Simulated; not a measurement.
# BaTb2NiO5, PBE: a self-consistent calculation at fixed positions

Program: an electronic-structure code (development build), plane waves with its own PAW datasets. The cell is a known structure type with other elements put in, then strained and with its atoms displaced. It was generated, and needn't be a real material.

## Input

Lengths are in Å, energies in eV and positions fractional. Keys for the starting density, mixing and convergence are left out.

```yaml
crystal:
  lattice:
    - [0.014228, 5.863771, 0.019489]
    - [3.758548, 0.009218, -0.044725]
    - [1.954306, 2.917321, -5.725631]
  atoms:
    - { symbol: Ba, position: [0.987035, 0.977455, 0.031434] }
    - { symbol: Tb, position: [0.661112, 0.18034, 0.614965] }
    - { symbol: Tb, position: [0.29595, 0.771334, 0.423737] }
    - { symbol: Ni, position: [0.465165, 0.512798, 0.999962] }
    - { symbol: O, position: [0.10764, 0.337508, 0.281627] }
    - { symbol: O, position: [0.623648, 0.3843, 0.276122] }
    - { symbol: O, position: [0.914523, 0.685641, 0.672911] }
    - { symbol: O, position: [0.420757, 0.651502, 0.698102] }
    - { symbol: O, position: [0.487711, 0.997708, 0.997098] }
kpoints:
  mp_grid: { grid: [4, 5, 3], shift: [0.5, 0.5, 0.0] }
magnetization:
  spin_polarized: false
scf:
  occupations: { method: fermi_dirac }
  lower_state_search: "off"
hamiltonian:
  pseudopotentials: { kind: paw }
  xc: pbe
basis:
  ecutwfc: 420
```

## Result

- Free energy: -34512.9239 eV per cell, -3834.7693 eV per atom (its zero depends on the PAW datasets)
- Energy extrapolated to zero smearing: -34512.1565 eV per cell
- Valence electrons: 96
- k-points at the start of the run: 30
- Spin: not polarised

Electrons near each atom are the smooth valence density's integral over a sphere (radii in Å: Ba 1.40, Tb 1.40, Ni 1.38, O 0.95). The spheres may overlap, only waves up to 11 Å⁻¹ are summed, and the values aren't ionic charges.

| Atom | Electrons |
|---|---|
| Ba 1 | 7.41 |
| Tb 2 | 17.09 |
| Tb 3 | 17.07 |
| Ni 4 | 18.12 |
| O 5 | 5.60 |
| O 6 | 5.61 |
| O 7 | 5.62 |
| O 8 | 5.71 |
| O 9 | 5.76 |

Long-wave Fourier components of the smooth valence density, as its integral over the cell times exp(-iG·r), in electrons:

| h k l | d, Å | Re | Im |
|---|---|---|---|
| 0 0 1 | 5.712 | -3.80 | 1.11 |
| 1 0 0 | 5.231 | -27.0 | -4.45 |
| 1 0 1 | 5.202 | -20.6 | -6.03 |
| 0 1 1 | 3.595 | -9.28 | 1.02 |
| 0 1 0 | 3.545 | -8.95 | 4.08 |
| 1 0 -1 | 3.203 | 4.62 | 3.31 |
| 1 0 2 | 3.184 | 3.93 | -7.10 |
| 1 1 1 | 3.171 | -12.8 | -2.42 |
| 1 -1 0 | 3.157 | -9.63 | 3.93 |
| 2 0 1 | 2.932 | 23.9 | 11.3 |
| 0 0 2 | 2.856 | 14.2 | -6.12 |
| 1 1 2 | 2.792 | 31.2 | 3.54 |
| 1 -1 -1 | 2.791 | 27.1 | 6.08 |
| 1 1 0 | 2.753 | 28.0 | 5.68 |

This state isn't known to be the ground state.
